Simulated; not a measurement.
# Se2CrK, r2SCAN: a self-consistent calculation at fixed positions

Program: an electronic-structure code (development build), plane waves with its own PAW datasets. The cell is a slab in vacuum. It was generated, and needn't be a real material.

## Input

Lengths are in Å, energies in eV and positions fractional. Keys for the starting density, mixing and convergence are left out.

```yaml
crystal:
  lattice:
    - [7.780018, 0.0, 0.0]
    - [0.101098, 3.839318, 0.0]
    - [0.0, 0.0, 18.50491493]
  atoms:
    - { symbol: Se, position: [0.170572, 0.658542, 0.45933743] }
    - { symbol: Se, position: [0.770615, 0.069286, 0.47871432] }
    - { symbol: Cr, position: [0.874902, 0.622844, 0.52974779] }
    - { symbol: K, position: [0.41079, 0.116997, 0.54066257] }
kpoints:
  mp_grid: { grid: [3, 5, 1], shift: [0.0, 0.5, 0.0] }
magnetization:
  spin_polarized: false
scf:
  occupations: { method: gaussian, width: 0.1854 }
  lower_state_search: "off"
hamiltonian:
  pseudopotentials: { kind: paw }
  xc: r2scan
efield:
  axis: 3
  dipole_correction: true
  amplitude: 0.063
basis:
  ecutwfc: 500
```

## Result

- Free energy: -15879.5917 eV per cell, -3969.8979 eV per atom (its zero depends on the PAW datasets)
- Energy extrapolated to zero smearing: -15879.5508 eV per cell
- Valence electrons: 55
- k-points at the start of the run: 8
- Spin: not polarised

Electrons near each atom are the smooth valence density's integral over a sphere (radii in Å: Se 1.40, Cr 1.40, K 1.40). The spheres may overlap, only waves up to 11 Å⁻¹ are summed, and the values aren't ionic charges.

| Atom | Electrons |
|---|---|
| Se 1 | 14.83 |
| Se 2 | 15.25 |
| Cr 3 | 13.31 |
| K 4 | 7.87 |

Long-wave Fourier components of the smooth valence density, as its integral over the cell times exp(-iG·r), in electrons:

| h k l | d, Å | Re | Im |
|---|---|---|---|
| 0 0 1 | 18.505 | -53.1 | -1.45 |
| 0 0 2 | 9.252 | 47.7 | 2.80 |
| 1 0 0 | 7.777 | 11.8 | 6.60 |
| 1 0 1 | 7.170 | -13.5 | -8.78 |
| 1 0 -1 | 7.170 | -9.37 | -4.80 |
| 0 0 3 | 6.168 | -39.8 | -3.91 |
| 1 0 2 | 5.954 | 14.2 | 11.0 |
| 1 0 -2 | 5.954 | 6.70 | 3.63 |
| 1 0 3 | 4.833 | -14.0 | -12.9 |
| 1 0 -3 | 4.833 | -4.16 | -3.21 |
| 0 0 4 | 4.626 | 30.7 | 4.68 |
| 1 0 4 | 3.976 | 12.8 | 14.2 |
| 1 0 -4 | 3.976 | 1.99 | 3.49 |
| 2 0 0 | 3.889 | -16.5 | 8.79 |

This state isn't known to be the ground state.
